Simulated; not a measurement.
# Al10Fe6, a composed functional: a self-consistent calculation at fixed positions

Program: an electronic-structure code (development build), plane waves with its own PAW datasets. The cell is a known structure type with other elements put in, then strained and with its atoms displaced. It was generated, and needn't be a real material.

## Input

Lengths are in Å, energies in eV and positions fractional. Keys for the starting density, mixing and convergence are left out.

```yaml
crystal:
  lattice:
    - [0.017712, -0.007725, 4.616104]
    - [4.521601, -4.570928, 2.333209]
    - [4.523945, 4.590984, -2.298175]
  atoms:
    - { symbol: Al, position: [0.744528, 0.492485, 0.493472] }
    - { symbol: Al, position: [0.246996, 0.494525, 0.50457] }
    - { symbol: Fe, position: [0.251473, 0.987919, 0.993957] }
    - { symbol: Fe, position: [0.740812, 0.008953, 0.999967] }
    - { symbol: Al, position: [0.227163, 0.861186, 0.31457] }
    - { symbol: Al, position: [0.069091, 0.695512, 0.852848] }
    - { symbol: Al, position: [0.788582, 0.142909, 0.696012] }
    - { symbol: Al, position: [0.950517, 0.292127, 0.135848] }
    - { symbol: Al, position: [0.280797, 0.308182, 0.867706] }
    - { symbol: Al, position: [0.426329, 0.855109, 0.704248] }
    - { symbol: Al, position: [0.6987, 0.704797, 0.148254] }
    - { symbol: Al, position: [0.566857, 0.143849, 0.308745] }
    - { symbol: Fe, position: [0.656218, 0.503493, 0.82511] }
    - { symbol: Fe, position: [0.175822, 0.163973, 0.504532] }
    - { symbol: Fe, position: [0.326018, 0.510026, 0.172792] }
    - { symbol: Fe, position: [0.819617, 0.839226, 0.482387] }
kpoints:
  mp_grid: { grid: [5, 3, 3], shift: [0.0, 0.5, 0.5] }
magnetization:
  spin_polarized: false
scf:
  occupations: { method: fermi_dirac }
  lower_state_search: "off"
hamiltonian:
  pseudopotentials: { kind: paw }
  xc:
    exchange: { pbe: { weight: 1.0, kappa: 1.258, mu: 0.2746 } }
    correlation: { pbe: { weight: 1.0, beta: 0.0528 } }
basis:
  ecutwfc: 420
```

## Result

- Free energy: -32543.7606 eV per cell, -2033.9850 eV per atom (its zero depends on the PAW datasets)
- Energy extrapolated to zero smearing: -32543.5200 eV per cell
- Valence electrons: 126
- k-points at the start of the run: 23
- Spin: not polarised

Electrons near each atom are the smooth valence density's integral over a sphere (radii in Å: Al 1.40, Fe 1.40). The spheres may overlap, only waves up to 11 Å⁻¹ are summed, and the values aren't ionic charges.

| Atom | Electrons |
|---|---|
| Al 1 | 2.90 |
| Al 2 | 2.91 |
| Fe 3 | 16.57 |
| Fe 4 | 16.44 |
| Al 5 | 2.72 |
| Al 6 | 2.65 |
| Al 7 | 2.67 |
| Al 8 | 2.64 |
| Al 9 | 2.67 |
| Al 10 | 2.72 |
| Al 11 | 2.71 |
| Al 12 | 2.73 |
| Fe 13 | 16.26 |
| Fe 14 | 16.30 |
| Fe 15 | 16.25 |
| Fe 16 | 16.29 |

Long-wave Fourier components of the smooth valence density, as its integral over the cell times exp(-iG·r), in electrons:

| h k l | d, Å | Re | Im |
|---|---|---|---|
| 0 0 1 | 6.448 | 11.8 | -0.52 |
| 0 1 0 | 6.420 | 13.8 | 1.19 |
| 0 1 -1 | 4.577 | -0.92 | 1.33 |
| 0 1 1 | 4.523 | 3.02 | 0.66 |
| 1 1 -1 | 4.127 | -0.56 | -0.88 |
| 1 1 0 | 4.125 | 0.28 | -0.08 |
| 1 0 0 | 4.116 | -2.95 | -0.90 |
| 1 0 -1 | 4.099 | -0.24 | 0.62 |
| 0 0 2 | 3.224 | 32.6 | 2.95 |
| 0 2 0 | 3.210 | 35.4 | -1.21 |
| 1 2 -1 | 3.066 | 35.1 | -1.49 |
| 1 0 1 | 3.062 | -30.9 | -1.91 |
| 1 1 -2 | 3.061 | -31.5 | 0.88 |
| 1 1 1 | 3.058 | 36.6 | 1.28 |

This state isn't known to be the ground state.
